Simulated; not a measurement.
# OF2, PBE: a self-consistent calculation at fixed positions

Program: an electronic-structure code (development build), plane waves with its own PAW datasets. The cell is a known structure type with other elements put in, then strained and with its atoms displaced. It was generated, and needn't be a real material.

## Input

Lengths are in Å, energies in eV and positions fractional. Keys for the starting density, mixing and convergence are left out.

```yaml
crystal:
  lattice:
    - [-0.002068, 2.403343, 2.45279]
    - [2.462916, -0.008049, 2.458772]
    - [2.445376, 2.391784, 0.009491]
  atoms:
    - { symbol: O, position: [0.990503, 0.002451, 0.991931] }
    - { symbol: F, position: [0.26792, 0.228061, 0.239117] }
    - { symbol: F, position: [0.716763, 0.749543, 0.748531] }
kpoints:
  mp_grid: { grid: [6, 6, 6], shift: [0.0, 0.0, 0.0] }
magnetization:
  spin_polarized: false
scf:
  occupations: { method: fermi_dirac }
  lower_state_search: "off"
hamiltonian:
  pseudopotentials: { kind: paw }
  xc: pbe
basis:
  ecutwfc: 420
```

## Result

- Free energy: -2172.1904 eV per cell, -724.0635 eV per atom (its zero depends on the PAW datasets)
- Energy extrapolated to zero smearing: -2172.1139 eV per cell
- Valence electrons: 20
- k-points at the start of the run: 112
- Spin: not polarised

Electrons near each atom are the smooth valence density's integral over a sphere (radii in Å: O 0.95, F 0.96). The spheres may overlap, only waves up to 11 Å⁻¹ are summed, and the values aren't ionic charges.

| Atom | Electrons |
|---|---|
| O 1 | 4.98 |
| F 2 | 6.40 |
| F 3 | 6.40 |

Long-wave Fourier components of the smooth valence density, as its integral over the cell times exp(-iG·r), in electrons:

| h k l | d, Å | Re | Im |
|---|---|---|---|
| 0 1 0 | 2.824 | 4.60 | 0.00 |
| 1 0 0 | 2.816 | 2.30 | 0.15 |
| 1 1 1 | 2.812 | 4.53 | 0.48 |
| 0 0 1 | 2.797 | 4.19 | 0.21 |
| 0 1 1 | 2.455 | -5.76 | -0.89 |
| 1 1 0 | 2.451 | -5.75 | -0.95 |
| 1 0 1 | 2.401 | -5.68 | -0.41 |
| 1 2 1 | 1.740 | 8.57 | 1.65 |
| 1 0 -1 | 1.729 | 8.71 | 0.08 |
| 1 -1 0 | 1.724 | 8.57 | 0.03 |
| 2 1 1 | 1.717 | 8.39 | 1.63 |
| 0 1 -1 | 1.714 | 8.56 | 0.06 |
| 1 1 2 | 1.710 | 8.40 | 1.56 |
| 0 2 1 | 1.483 | 0.83 | -0.14 |

This state isn't known to be the ground state.
